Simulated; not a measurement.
# C4Cl12F12Si4, a composed functional: a self-consistent calculation at fixed positions

Program: an electronic-structure code (development build), plane waves with its own PAW datasets. The cell is a slab in vacuum. It was generated, and needn't be a real material.

## Input

Lengths are in Å, energies in eV and positions fractional. Keys for the starting density, mixing and convergence are left out.

```yaml
crystal:
  lattice:
    - [7.359266, 0.0, 0.0]
    - [1.448116, -7.215151, 0.0]
    - [0.0, 0.0, 25.086131]
  atoms:
    - { symbol: C, position: [0.347936, 0.355445, 0.05563] }
    - { symbol: C, position: [0.388135, 0.341704, 0.305605] }
    - { symbol: C, position: [0.656034, 0.649507, 0.184533] }
    - { symbol: C, position: [0.680737, 0.667227, 0.430834] }
    - { symbol: Cl, position: [0.936712, 0.325347, 0.051586] }
    - { symbol: Cl, position: [0.954689, 0.325693, 0.290016] }
    - { symbol: Cl, position: [0.74467, 0.063435, 0.19834] }
    - { symbol: Cl, position: [0.734481, 0.075317, 0.44156] }
    - { symbol: Cl, position: [0.071317, 0.695326, 0.197629] }
    - { symbol: Cl, position: [0.087503, 0.717628, 0.447751] }
    - { symbol: Cl, position: [0.299824, 0.963121, 0.051522] }
    - { symbol: Cl, position: [0.342809, 0.953711, 0.290136] }
    - { symbol: F, position: [0.339581, 0.41002, 0.008388] }
    - { symbol: F, position: [0.410937, 0.391233, 0.255769] }
    - { symbol: F, position: [0.64854, 0.636808, 0.24086] }
    - { symbol: F, position: [0.666205, 0.65659, 0.482553] }
    - { symbol: Cl, position: [0.174619, 0.217518, 0.147709] }
    - { symbol: Cl, position: [0.200498, 0.188872, 0.401285] }
    - { symbol: Cl, position: [0.843986, 0.817621, 0.087886] }
    - { symbol: Cl, position: [0.848224, 0.850839, 0.3275] }
    - { symbol: Si, position: [0.209753, 0.185411, 0.070215] }
    - { symbol: Si, position: [0.200258, 0.22199, 0.321938] }
    - { symbol: Si, position: [0.812197, 0.814249, 0.169064] }
    - { symbol: Si, position: [0.838098, 0.831265, 0.417353] }
    - { symbol: F, position: [0.290001, 0.506461, 0.069676] }
    - { symbol: F, position: [0.313944, 0.540205, 0.322206] }
    - { symbol: F, position: [0.496084, 0.712779, 0.163186] }
    - { symbol: F, position: [0.506405, 0.736537, 0.402021] }
    - { symbol: F, position: [0.704923, 0.506812, 0.157801] }
    - { symbol: F, position: [0.763184, 0.497254, 0.399974] }
    - { symbol: F, position: [0.530922, 0.319447, 0.073679] }
    - { symbol: F, position: [0.535387, 0.327204, 0.323367] }
kpoints:
  mp_grid: { grid: [3, 3, 1], shift: [0.0, 0.0, 0.0] }
magnetization:
  spin_polarized: false
scf:
  occupations: { method: fermi_dirac }
  lower_state_search: "off"
hamiltonian:
  pseudopotentials: { kind: paw }
  xc: { exchange: r2scan, correlation: pbe }
basis:
  ecutwfc: 500
```

## Result

- Free energy: -26289.5768 eV per cell, -821.5493 eV per atom (its zero depends on the PAW datasets)
- Energy extrapolated to zero smearing: -26289.5768 eV per cell
- Valence electrons: 200
- k-points at the start of the run: 5
- Spin: not polarised

Electrons near each atom are the smooth valence density's integral over a sphere (radii in Å: C 1.06, Cl 1.28, F 0.96, Si 1.40). The spheres may overlap, only waves up to 11 Å⁻¹ are summed, and the values aren't ionic charges.

| Atom | Electrons |
|---|---|
| C 1 | 6.96 |
| C 2 | 6.30 |
| C 3 | 6.11 |
| C 4 | 4.95 |
| Cl 5 | 6.30 |
| Cl 6 | 6.33 |
| Cl 7 | 6.39 |
| Cl 8 | 6.42 |
| Cl 9 | 6.32 |
| Cl 10 | 6.34 |
| Cl 11 | 6.60 |
| Cl 12 | 6.24 |
| F 13 | 7.09 |
| F 14 | 6.95 |
| F 15 | 6.82 |
| F 16 | 6.91 |
| Cl 17 | 6.41 |
| Cl 18 | 6.35 |
| Cl 19 | 6.33 |
| Cl 20 | 6.21 |
| Si 21 | 5.52 |
| Si 22 | 4.43 |
| Si 23 | 4.61 |
| Si 24 | 4.52 |
| F 25 | 7.22 |
| F 26 | 6.80 |
| F 27 | 6.97 |
| F 28 | 6.75 |
| F 29 | 7.03 |
| F 30 | 6.74 |
| F 31 | 6.87 |
| F 32 | 7.14 |

Long-wave Fourier components of the smooth valence density, as the integral over the cell of the density times exp(-iG·r), in electrons:

| h k l | d, Å | Re | Im |
|---|---|---|---|
| 0 0 1 | 25.086 | 5.72 | -130 |
| 0 0 2 | 12.543 | -3.72 | -0.26 |
| 0 0 3 | 8.362 | 8.60 | -43.3 |
| 1 0 0 | 7.215 | -23.9 | 3.95 |
| 0 1 0 | 7.215 | -33.0 | 3.72 |
| 1 0 1 | 6.934 | 2.79 | -5.04 |
| 1 0 -1 | 6.934 | -7.32 | -38.8 |
| 0 1 1 | 6.934 | -3.65 | -0.15 |
| 0 1 -1 | 6.934 | -9.93 | -41.2 |
| 0 0 4 | 6.271 | -4.18 | -7.86 |
| 1 0 2 | 6.254 | 3.40 | -5.78 |
| 1 0 -2 | 6.254 | 8.07 | -2.97 |
| 0 1 2 | 6.254 | -0.78 | 0.98 |
| 0 1 -2 | 6.254 | 3.36 | -3.82 |

This state isn't known to be the ground state.
